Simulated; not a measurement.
# P2Pt, BLYP with spin-orbit coupling: a self-consistent calculation at fixed positions

Program: an electronic-structure code (development build), plane waves with its own PAW datasets. The cell is a known structure type with other elements put in, at an estimated volume. It was generated, and needn't be a real material.

## Input

Lengths are in Å, energies in eV and positions fractional. Keys for the starting density, mixing and convergence are left out.

```yaml
crystal:
  lattice:
    - [1.691522, 2.9298, 0.0]
    - [-1.691522, 2.9298, 0.0]
    - [0.0, 0.0, 4.387226]
  atoms:
    - { symbol: P, position: [0.3333, 0.3334, 0.254] }
    - { symbol: P, position: [0.6667, 0.6666, 0.746] }
    - { symbol: Pt, position: [0.0, 0.0, 0.0] }
kpoints:
  mp_grid: { grid: [6, 6, 4], shift: [0.0, 0.0, 0.0] }
magnetization:
  noncollinear: true
  spin_orbit: true
scf:
  occupations: { method: gaussian, width: 0.167 }
hamiltonian:
  pseudopotentials: { kind: paw_fr }
  xc: blyp
basis:
  ecutwfc: 420
```

## Result

- Free energy: -14101.9073 eV per cell, -4700.6358 eV per atom (its zero depends on the PAW datasets)
- Energy extrapolated to zero smearing: -14101.8963 eV per cell
- Valence electrons: 28
- k-points at the start of the run: 47
- Spin: spinor wavefunctions, with every site's spin moment under 0.01 μB

Electrons near each atom are the smooth valence density's integral over a sphere (radii in Å: P 1.39, Pt 1.40). The spheres may overlap, only waves up to 11 Å⁻¹ are summed, and the values aren't ionic charges.

| Atom | Electrons |
|---|---|
| P 1 | 5.23 |
| P 2 | 5.23 |
| Pt 3 | 18.04 |

Long-wave Fourier components of the smooth valence density, as its integral over the cell times exp(-iG·r), in electrons:

| h k l | d, Å | Re | Im |
|---|---|---|---|
| 0 0 1 | 4.387 | 13.8 | 0.00 |
| 0 1 0 | 2.930 | 8.93 | 0.00 |
| 1 0 0 | 2.930 | 8.94 | 0.00 |
| 1 1 0 | 2.930 | 8.94 | 0.00 |
| 0 1 1 | 2.437 | 6.89 | 0.00 |
| 0 1 -1 | 2.437 | 10.4 | 0.00 |
| 1 0 1 | 2.437 | 6.89 | 0.00 |
| 1 0 -1 | 2.437 | 10.4 | 0.00 |
| 1 1 1 | 2.437 | 10.4 | 0.00 |
| 1 1 -1 | 2.437 | 6.89 | 0.00 |
| 0 0 2 | 2.194 | 6.16 | 0.00 |
| 0 1 2 | 1.756 | 4.86 | 0.00 |
| 0 1 -2 | 1.756 | 4.98 | 0.00 |
| 1 0 2 | 1.756 | 4.86 | 0.00 |

This state isn't known to be the ground state.
